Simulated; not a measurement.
# RbWS2CdHgO2, r2SCAN: a self-consistent calculation at fixed positions

Program: an electronic-structure code (development build), plane waves with its own PAW datasets. The cell is a stack of two films. It was generated, and needn't be a real material.

## Input

Lengths are in Å, energies in eV and positions fractional. Keys for the starting density, mixing and convergence are left out.

```yaml
crystal:
  lattice:
    - [7.246004, -0.239534, 0.103206]
    - [-1.091155, 3.785812, 0.050621]
    - [0.104706, 0.128518, 7.420167]
  atoms:
    - { symbol: Rb, position: [0.222936, 0.905478, 0.209291] }
    - { symbol: W, position: [0.688999, 0.631525, 0.468958], spin: 1.0 }
    - { symbol: S, position: [0.935385, 0.269454, 0.329689] }
    - { symbol: S, position: [0.552125, 0.551556, 0.066587] }
    - { symbol: Cd, position: [0.280523, 0.58778, 0.844003] }
    - { symbol: Hg, position: [0.78465, 0.094508, 0.857584] }
    - { symbol: O, position: [0.58672, 0.744272, 0.709324] }
    - { symbol: O, position: [0.182821, 0.052014, 0.677511] }
kpoints:
  mp_grid: { grid: [3, 5, 3], shift: [0.5, 0.5, 0.0] }
magnetization:
  spin_polarized: true
scf:
  occupations: { method: gaussian, width: 0.0132 }
hamiltonian:
  pseudopotentials: { kind: paw }
  xc: r2scan
basis:
  ecutwfc: 500
```

## Result

- Free energy: -38713.5962 eV per cell, -4839.1995 eV per atom (its zero depends on the PAW datasets)
- Energy extrapolated to zero smearing: -38713.5962 eV per cell
- Valence electrons: 87
- k-points at the start of the run: 23
- Spin: collinear
- Total spin moment of the cell: about 3.0 μB

Electrons near each atom are the smooth valence density's integral over a sphere (radii in Å: Rb 1.40, W 1.40, S 1.32, Cd 1.40, Hg 1.40, O 0.95). The spheres may overlap, only waves up to 11 Å⁻¹ are summed, and the values aren't ionic charges. The spin moments are the program's own, from other spheres that don't overlap.

| Atom | Electrons | Spin moment, μB |
|---|---|---|
| Rb 1 | 7.53 | 0.00 |
| W 2 | 11.87 | 1.21 |
| S 3 | 5.17 | -0.14 |
| S 4 | 5.18 | -0.03 |
| Cd 5 | 18.55 | -0.01 |
| Hg 6 | 18.51 | 0.01 |
| O 7 | 5.67 | -0.03 |
| O 8 | 5.36 | 0.36 |

Long-wave Fourier components of the smooth valence density, as its integral over the cell times exp(-iG·r), in electrons:

| h k l | d, Å | Re | Im |
|---|---|---|---|
| 0 0 1 | 7.414 | 9.92 | 23.8 |
| 1 0 0 | 6.893 | -5.41 | 4.88 |
| 1 0 1 | 5.145 | -0.35 | -13.0 |
| 1 0 -1 | 4.956 | -2.31 | -3.87 |
| 1 -1 0 | 3.825 | 3.44 | 23.6 |
| 0 1 0 | 3.746 | -1.68 | 10.2 |
| 0 0 2 | 3.707 | -12.2 | 22.7 |
| 2 0 0 | 3.446 | -32.7 | -3.54 |
| 1 -1 -1 | 3.421 | 11.8 | 18.6 |
| 0 1 1 | 3.393 | -0.03 | -2.59 |
| 1 -1 1 | 3.377 | -36.5 | 14.3 |
| 1 0 2 | 3.317 | -11.6 | 17.7 |
| 0 1 -1 | 3.296 | 4.17 | -5.13 |
| 1 0 -2 | 3.215 | 3.28 | 9.89 |

This state isn't known to be the ground state.
